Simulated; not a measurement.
# Cs2AgAuCl6, a composed functional: a self-consistent calculation at fixed positions

Program: an electronic-structure code (development build), plane waves with its own PAW datasets. The cell matches entry 1010145 of the Crystallography Open Database, at 0.978 times its volume per atom.

## Input

Lengths are in Å, energies in eV and positions fractional. Keys for the starting density, mixing and convergence are left out.

```yaml
crystal:
  lattice:
    - [0.0, 5.186082, 5.186082]
    - [5.186082, 0.0, 5.186082]
    - [5.186082, 5.186082, 0.0]
  atoms:
    - { symbol: Cs, position: [0.25, 0.25, 0.25] }
    - { symbol: Cs, position: [0.75, 0.75, 0.75] }
    - { symbol: Ag, position: [0.5, 0.5, 0.5] }
    - { symbol: Au, position: [0.0, 0.0, 0.0] }
    - { symbol: Cl, position: [0.76, 0.24, 0.24] }
    - { symbol: Cl, position: [0.24, 0.76, 0.24] }
    - { symbol: Cl, position: [0.24, 0.76, 0.76] }
    - { symbol: Cl, position: [0.76, 0.24, 0.76] }
    - { symbol: Cl, position: [0.24, 0.24, 0.76] }
    - { symbol: Cl, position: [0.76, 0.76, 0.24] }
kpoints:
  mp_grid: { grid: [3, 3, 3], shift: [0.0, 0.0, 0.0] }
magnetization:
  spin_polarized: false
scf:
  occupations: { method: gaussian, width: 0.0149 }
  lower_state_search: "off"
hamiltonian:
  pseudopotentials: { kind: paw }
  xc: { exchange: r2scan, correlation: pbesol }
basis:
  ecutwfc: 500
```

## Result

- Free energy: -38713.9789 eV per cell, -3871.3979 eV per atom (its zero depends on the PAW datasets)
- Energy extrapolated to zero smearing: -38713.9763 eV per cell
- Valence electrons: 98
- k-points at the start of the run: 4
- Spin: not polarised

Electrons near each atom are the smooth valence density's integral over a sphere (radii in Å: Cs 1.40, Ag 1.40, Au 1.40, Cl 1.28). The spheres may overlap, only waves up to 11 Å⁻¹ are summed, and the values aren't ionic charges.

| Atom | Electrons |
|---|---|
| Cs 1 | 6.69 |
| Cs 2 | 6.69 |
| Ag 3 | 17.82 |
| Au 4 | 17.74 |
| Cl 5 | 6.23 |
| Cl 6 | 6.23 |
| Cl 7 | 6.23 |
| Cl 8 | 6.23 |
| Cl 9 | 6.23 |
| Cl 10 | 6.23 |

Long-wave Fourier components of the smooth valence density, as the integral over the cell of the density times exp(-iG·r), in electrons:

| h k l | d, Å | Re | Im |
|---|---|---|---|
| 0 0 1 | 5.988 | 1.87 | 0.00 |
| 0 1 0 | 5.988 | 1.87 | 0.00 |
| 1 0 0 | 5.988 | 1.87 | 0.00 |
| 1 1 1 | 5.988 | 1.87 | 0.00 |
| 0 1 1 | 5.186 | 31.4 | 0.00 |
| 1 0 1 | 5.186 | 31.4 | 0.00 |
| 1 1 0 | 5.186 | 31.4 | 0.00 |
| 0 1 -1 | 3.667 | 27.1 | 0.00 |
| 1 0 -1 | 3.667 | 27.1 | 0.00 |
| 1 1 2 | 3.667 | 27.1 | 0.00 |
| 1 2 1 | 3.667 | 27.1 | 0.00 |
| 1 -1 0 | 3.667 | 27.1 | 0.00 |
| 2 1 1 | 3.667 | 27.1 | 0.00 |
| 0 1 2 | 3.127 | -1.42 | 0.00 |

This state isn't known to be the ground state.
